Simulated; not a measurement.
# Fe2Sb2, LDA: a self-consistent calculation at fixed positions

Program: an electronic-structure code (development build), plane waves with its own PAW datasets. The cell is a known structure type with other elements put in, at an estimated volume. It was generated, and needn't be a real material.

## Input

Lengths are in Å, energies in eV and positions fractional. Keys for the starting density, mixing and convergence are left out.

```yaml
crystal:
  lattice:
    - [2.03171382, 3.51902684, 0.0]
    - [-2.03171382, 3.51902684, 0.0]
    - [0.0, 0.0, 6.18549465]
  atoms:
    - { symbol: Fe, position: [0.3333, 0.3334, 0.25], spin: 4, spin_axis: [0.0, 0.0, 1.0] }
    - { symbol: Fe, position: [0.6666, 0.6667, 0.75], spin: -4, spin_axis: [0.0, 0.0, 1.0] }
    - { symbol: Sb, position: [0.0, 0.0, 0.0] }
    - { symbol: Sb, position: [0.0, 0.0, 0.5] }
kpoints:
  mp_grid: { grid: [5, 5, 3], shift: [0.0, 0.0, 0.0] }
magnetization:
  noncollinear: true
  spin_orbit: false
scf:
  occupations: { method: fermi_dirac }
hamiltonian:
  pseudopotentials: { kind: paw }
  xc: lda
basis:
  ecutwfc: 420
```

## Result

- Free energy: -21508.6900 eV per cell, -5377.1725 eV per atom (its zero depends on the PAW datasets)
- Energy extrapolated to zero smearing: -21508.6000 eV per cell
- Valence electrons: 62
- k-points at the start of the run: 18
- Spin: spinor wavefunctions
- Total spin moment of the cell: about (0.0, 0.0, 0.0) μB

Electrons near each atom are the smooth valence density's integral over a sphere (radii in Å: Fe 1.40, Sb 1.40). The spheres may overlap, only waves up to 11 Å⁻¹ are summed, and the values aren't ionic charges. The spin moments are the program's own, under a smooth weight round each atom that overlaps its neighbours', so an atom can show some of a neighbour's spin and they needn't add up to the total.

| Atom | Electrons | Spin moment (x, y, z), μB |
|---|---|---|
| Fe 1 | 15.26 | 0.00, 0.00, 2.48 |
| Fe 2 | 15.26 | 0.00, 0.00, -2.48 |
| Sb 3 | 13.15 | 0.00, 0.00, 0.00 |
| Sb 4 | 13.15 | 0.00, 0.00, 0.00 |

Long-wave Fourier components of the smooth valence density, as its integral over the cell times exp(-iG·r), in electrons:

| h k l | d, Å | Re | Im |
|---|---|---|---|
| 0 1 0 | 3.519 | 7.58 | 0.00 |
| 1 0 0 | 3.519 | 7.58 | 0.00 |
| 1 1 0 | 3.519 | 7.59 | 0.00 |
| 0 0 2 | 3.093 | -4.90 | 0.00 |
| 0 1 1 | 3.059 | -19.9 | 0.01 |
| 0 1 -1 | 3.059 | 19.9 | -0.01 |
| 1 0 1 | 3.059 | -19.9 | -0.01 |
| 1 0 -1 | 3.059 | 19.9 | 0.01 |
| 1 1 1 | 3.059 | 19.9 | 0.00 |
| 1 1 -1 | 3.059 | -19.9 | 0.00 |
| 0 1 2 | 2.323 | 23.5 | 0.00 |
| 0 1 -2 | 2.323 | 23.5 | 0.00 |
| 1 0 2 | 2.323 | 23.5 | 0.00 |
| 1 0 -2 | 2.323 | 23.5 | 0.00 |

This state isn't known to be the ground state.
